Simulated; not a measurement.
# Bi2F9SrTa2, r2SCAN: a self-consistent calculation at fixed positions

Program: an electronic-structure code (development build), plane waves with its own PAW datasets. The cell is a known structure type with other elements put in, at an estimated volume. It was generated, and needn't be a real material.

## Input

Lengths are in Å, energies in eV and positions fractional. Keys for the starting density, mixing and convergence are left out.

```yaml
crystal:
  lattice:
    - [0.0, 4.14103, 0.0]
    - [4.14103, 0.0, 0.0]
    - [2.070515, 2.070515, -13.256148]
  atoms:
    - { symbol: Bi, position: [0.2007, 0.2007, 0.5986] }
    - { symbol: Bi, position: [0.7993, 0.7993, 0.4014] }
    - { symbol: F, position: [0.5, 0.5, 0.0] }
    - { symbol: F, position: [0.3479, 0.3479, 0.3042] }
    - { symbol: F, position: [0.6521, 0.6521, 0.6958] }
    - { symbol: Sr, position: [0.0, 0.0, 0.0] }
    - { symbol: F, position: [0.75, 0.25, 0.5] }
    - { symbol: F, position: [0.25, 0.75, 0.5] }
    - { symbol: F, position: [0.5756, 0.0756, 0.8488] }
    - { symbol: F, position: [0.0756, 0.5756, 0.8488] }
    - { symbol: F, position: [0.4244, 0.9244, 0.1512] }
    - { symbol: F, position: [0.9244, 0.4244, 0.1512] }
    - { symbol: Ta, position: [0.414, 0.414, 0.172] }
    - { symbol: Ta, position: [0.586, 0.586, 0.828] }
kpoints:
  mp_grid: { grid: [5, 5, 2], shift: [0.0, 0.0, 0.5] }
magnetization:
  spin_polarized: false
scf:
  occupations: { method: fermi_dirac, width: 0.0181 }
  lower_state_search: "off"
hamiltonian:
  pseudopotentials: { kind: paw }
  xc: r2scan
basis:
  ecutwfc: 500
```

## Result

- Free energy: -55552.5451 eV per cell, -3968.0389 eV per atom (its zero depends on the PAW datasets)
- Energy extrapolated to zero smearing: -55552.5385 eV per cell
- Valence electrons: 129
- k-points at the start of the run: 15
- Spin: not polarised

Electrons near each atom are the smooth valence density's integral over a sphere (radii in Å: Bi 1.40, F 0.96, Sr 1.40, Ta 1.40). The spheres may overlap, only waves up to 11 Å⁻¹ are summed, and the values aren't ionic charges.

| Atom | Electrons |
|---|---|
| Bi 1 | 12.62 |
| Bi 2 | 12.62 |
| F 3 | 6.75 |
| F 4 | 6.84 |
| F 5 | 6.84 |
| Sr 6 | 7.99 |
| F 7 | 6.71 |
| F 8 | 6.71 |
| F 9 | 6.79 |
| F 10 | 6.79 |
| F 11 | 6.79 |
| F 12 | 6.79 |
| Ta 13 | 11.90 |
| Ta 14 | 11.90 |

Long-wave Fourier components of the smooth valence density, as its integral over the cell times exp(-iG·r), in electrons:

| h k l | d, Å | Re | Im |
|---|---|---|---|
| 0 0 1 | 13.256 | 2.11 | 0.00 |
| 0 0 2 | 6.628 | 5.08 | 0.00 |
| 0 0 3 | 4.419 | -25.1 | 0.00 |
| 0 1 0 | 4.091 | -15.5 | 0.00 |
| 0 1 1 | 4.091 | -15.5 | 0.00 |
| 1 0 0 | 4.091 | -15.5 | 0.00 |
| 1 0 1 | 4.091 | -15.5 | 0.00 |
| 0 1 2 | 3.750 | -3.43 | 0.00 |
| 0 1 -1 | 3.750 | -3.43 | 0.00 |
| 1 0 2 | 3.750 | -3.43 | 0.00 |
| 1 0 -1 | 3.750 | -3.43 | 0.00 |
| 0 0 4 | 3.314 | -12.7 | 0.00 |
| 0 1 3 | 3.264 | 28.6 | 0.00 |
| 0 1 -2 | 3.264 | 28.6 | 0.00 |

This state isn't known to be the ground state.
